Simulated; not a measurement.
# C2Cl4, revPBE: a self-consistent calculation at fixed positions

Program: an electronic-structure code (development build), plane waves with its own PAW datasets. The system is an isolated atom, molecule or cluster in a periodic box.

## Input

Lengths are in Å, energies in eV and positions fractional. Keys for the starting density, mixing and convergence are left out.

```yaml
crystal:
  lattice:
    - [12.612562, 0.0, 0.0]
    - [0.0, 11.676333, 0.0]
    - [0.0, 0.0, 12.949118]
  atoms:
    - { symbol: C, position: [0.526753118, 0.485592192, 0.457274247] }
    - { symbol: C, position: [0.470795855, 0.503386693, 0.5491389] }
    - { symbol: Cl, position: [0.634709114, 0.39458054, 0.453646542] }
    - { symbol: Cl, position: [0.51850808, 0.590086105, 0.355796724] }
    - { symbol: Cl, position: [0.365290886, 0.60541946, 0.55266434] }
    - { symbol: Cl, position: [0.483486619, 0.410992462, 0.644203276] }
kpoints:
  mp_grid: { grid: [1, 1, 1], shift: [0.0, 0.0, 0.0] }
magnetization:
  spin_polarized: false
scf:
  occupations: { method: methfessel_paxton, width: 0.1345 }
  lower_state_search: "off"
hamiltonian:
  pseudopotentials: { kind: paw }
  xc: revpbe
basis:
  ecutwfc: 420
```

## Result

- Free energy: -4832.7295 eV per cell, -805.4549 eV per atom (its zero depends on the PAW datasets)
- Energy extrapolated to zero smearing: -4832.7295 eV per cell
- Valence electrons: 36
- k-points at the start of the run: 1
- Spin: not polarised

Electrons near each atom are the smooth valence density's integral over a sphere (radii in Å: C 1.06, Cl 1.28). The spheres may overlap, only waves up to 11 Å⁻¹ are summed, and the values aren't ionic charges.

| Atom | Electrons |
|---|---|
| C 1 | 4.28 |
| C 2 | 4.42 |
| Cl 3 | 6.36 |
| Cl 4 | 6.29 |
| Cl 5 | 6.29 |
| Cl 6 | 6.48 |

Long-wave Fourier components of the smooth valence density, as its integral over the cell times exp(-iG·r), in electrons:

| h k l | d, Å | Re | Im |
|---|---|---|---|
| 0 0 1 | 12.949 | -28.5 | 0.36 |
| 1 0 0 | 12.613 | -29.8 | 0.01 |
| 0 1 0 | 11.676 | -29.5 | -0.18 |
| 1 0 1 | 9.035 | 27.5 | -0.32 |
| 1 0 -1 | 9.035 | 18.6 | 0.22 |
| 0 1 1 | 8.672 | 26.2 | -0.08 |
| 0 1 -1 | 8.672 | 20.5 | 0.57 |
| 1 1 0 | 8.568 | 29.9 | 0.19 |
| 1 -1 0 | 8.568 | 19.5 | -0.18 |
| 1 1 1 | 7.146 | -31.1 | 0.19 |
| 1 1 -1 | 7.146 | -17.2 | -0.58 |
| 1 -1 1 | 7.146 | -14.2 | 0.37 |
| 1 -1 -1 | 7.146 | -14.2 | 0.14 |
| 0 0 2 | 6.475 | 12.7 | -0.59 |

This state isn't known to be the ground state.
